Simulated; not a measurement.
# Cs2Na2Br6B2, r2SCAN: a self-consistent calculation at fixed positions

Program: an electronic-structure code (development build), plane waves with its own PAW datasets. The cell is a known structure type with other elements put in, then strained and with its atoms displaced. It was generated, and needn't be a real material.

## Input

Lengths are in Å, energies in eV and positions fractional. Keys for the starting density, mixing and convergence are left out.

```yaml
crystal:
  lattice:
    - [5.864188, 3.534963, 0.022727]
    - [5.777762, -3.386263, 0.00359]
    - [1.140729, -0.006241, -7.419158]
  atoms:
    - { symbol: Cs, position: [0.657634, 0.663544, 0.26042] }
    - { symbol: Cs, position: [0.331001, 0.331521, 0.766854] }
    - { symbol: Na, position: [0.000793, 0.998464, 0.998499] }
    - { symbol: Na, position: [0.997352, 0.984276, 0.500594] }
    - { symbol: Br, position: [0.796401, 0.799361, 0.818391] }
    - { symbol: Br, position: [0.212395, 0.197179, 0.186187] }
    - { symbol: Br, position: [0.818146, 0.379379, 0.710894] }
    - { symbol: Br, position: [0.631267, 0.160107, 0.302953] }
    - { symbol: Br, position: [0.182638, 0.601451, 0.294121] }
    - { symbol: Br, position: [0.372548, 0.821061, 0.692158] }
    - { symbol: B, position: [0.658985, 0.675226, 0.745669] }
    - { symbol: B, position: [0.306828, 0.346946, 0.251066] }
kpoints:
  mp_grid: { grid: [3, 3, 3], shift: [0.0, 0.0, 0.5] }
magnetization:
  spin_polarized: false
scf:
  occupations: { method: cold, width: 0.0333 }
  lower_state_search: "off"
hamiltonian:
  pseudopotentials: { kind: paw }
  xc: r2scan
basis:
  ecutwfc: 500
```

## Result

- Free energy: -31417.5311 eV per cell, -2618.1276 eV per atom (its zero depends on the PAW datasets)
- Energy extrapolated to zero smearing: -31417.5311 eV per cell
- Valence electrons: 84
- k-points at the start of the run: 14
- Spin: not polarised

Electrons near each atom are the smooth valence density's integral over a sphere (radii in Å: Cs 1.40, Na 1.40, Br 1.40, B 1.15). The spheres may overlap, only waves up to 11 Å⁻¹ are summed, and the values aren't ionic charges.

| Atom | Electrons |
|---|---|
| Cs 1 | 6.73 |
| Cs 2 | 6.73 |
| Na 3 | 8.25 |
| Na 4 | 8.32 |
| Br 5 | 6.59 |
| Br 6 | 6.77 |
| Br 7 | 6.48 |
| Br 8 | 6.30 |
| Br 9 | 6.79 |
| Br 10 | 6.47 |
| B 11 | 4.04 |
| B 12 | 4.48 |

Long-wave Fourier components of the smooth valence density, as its integral over the cell times exp(-iG·r), in electrons:

| h k l | d, Å | Re | Im |
|---|---|---|---|
| 0 0 1 | 7.422 | -2.20 | -0.01 |
| 1 0 0 | 5.999 | 6.91 | -0.35 |
| 0 1 0 | 5.864 | 7.35 | 0.79 |
| 1 1 0 | 5.754 | 4.29 | 1.02 |
| 1 1 1 | 4.918 | 1.97 | 0.91 |
| 1 0 1 | 4.842 | -2.94 | -0.48 |
| 0 1 1 | 4.794 | -3.29 | -1.42 |
| 1 0 -1 | 4.507 | 7.07 | -0.96 |
| 0 1 -1 | 4.430 | 6.07 | -1.77 |
| 1 1 -1 | 4.250 | -11.2 | -0.77 |
| 0 0 2 | 3.711 | -15.6 | 1.65 |
| 1 -1 0 | 3.460 | 18.8 | 0.74 |
| 2 1 0 | 3.392 | 19.8 | 2.46 |
| 1 1 2 | 3.356 | 9.06 | -0.02 |

This state isn't known to be the ground state.
